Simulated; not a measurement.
# CsPCl3, r2SCAN: a self-consistent calculation at fixed positions

Program: an electronic-structure code (development build), plane waves with its own PAW datasets. The cell is a known structure type with other elements put in, at an estimated volume. It was generated, and needn't be a real material.

## Input

Lengths are in Å, energies in eV and positions fractional. Keys for the starting density, mixing and convergence are left out.

```yaml
crystal:
  lattice:
    - [5.414457, 0.0, 0.0]
    - [0.0, 5.414457, 0.0]
    - [0.0, 0.0, 5.414457]
  atoms:
    - { symbol: Cs, position: [0.0, 0.0, 0.0] }
    - { symbol: P, position: [0.5, 0.5, 0.5] }
    - { symbol: Cl, position: [0.0, 0.5, 0.5] }
    - { symbol: Cl, position: [0.5, 0.0, 0.5] }
    - { symbol: Cl, position: [0.5, 0.5, 0.0] }
kpoints:
  mp_grid: { grid: [4, 4, 4], shift: [0.0, 0.0, 0.0] }
magnetization:
  spin_polarized: false
scf:
  occupations: { method: fermi_dirac, width: 0.019 }
  lower_state_search: "off"
hamiltonian:
  pseudopotentials: { kind: paw }
  xc: r2scan
basis:
  ecutwfc: 500
```

## Result

- Free energy: -9700.6028 eV per cell, -1940.1206 eV per atom (its zero depends on the PAW datasets)
- Energy extrapolated to zero smearing: -9700.6015 eV per cell
- Valence electrons: 35
- k-points at the start of the run: 10
- Spin: not polarised

Electrons near each atom are the smooth valence density's integral over a sphere (radii in Å: Cs 1.40, P 1.39, Cl 1.28). The spheres may overlap, only waves up to 11 Å⁻¹ are summed, and the values aren't ionic charges.

| Atom | Electrons |
|---|---|
| Cs 1 | 6.66 |
| P 2 | 3.72 |
| Cl 3 | 6.11 |
| Cl 4 | 6.11 |
| Cl 5 | 6.11 |

Long-wave Fourier components of the smooth valence density, as its integral over the cell times exp(-iG·r), in electrons:

| h k l | d, Å | Re | Im |
|---|---|---|---|
| 0 0 1 | 5.415 | -3.00 | 0.00 |
| 0 1 0 | 5.415 | -3.00 | 0.00 |
| 1 0 0 | 5.415 | -3.00 | 0.00 |
| 0 1 1 | 3.829 | 2.15 | 0.00 |
| 0 1 -1 | 3.829 | 2.15 | 0.00 |
| 1 0 1 | 3.829 | 2.15 | 0.00 |
| 1 0 -1 | 3.829 | 2.15 | 0.00 |
| 1 1 0 | 3.829 | 2.15 | 0.00 |
| 1 -1 0 | 3.829 | 2.15 | 0.00 |
| 1 1 1 | 3.126 | 12.6 | 0.00 |
| 1 1 -1 | 3.126 | 12.6 | 0.00 |
| 1 -1 1 | 3.126 | 12.6 | 0.00 |
| 1 -1 -1 | 3.126 | 12.6 | 0.00 |
| 0 0 2 | 2.707 | 12.4 | 0.00 |

This state isn't known to be the ground state.
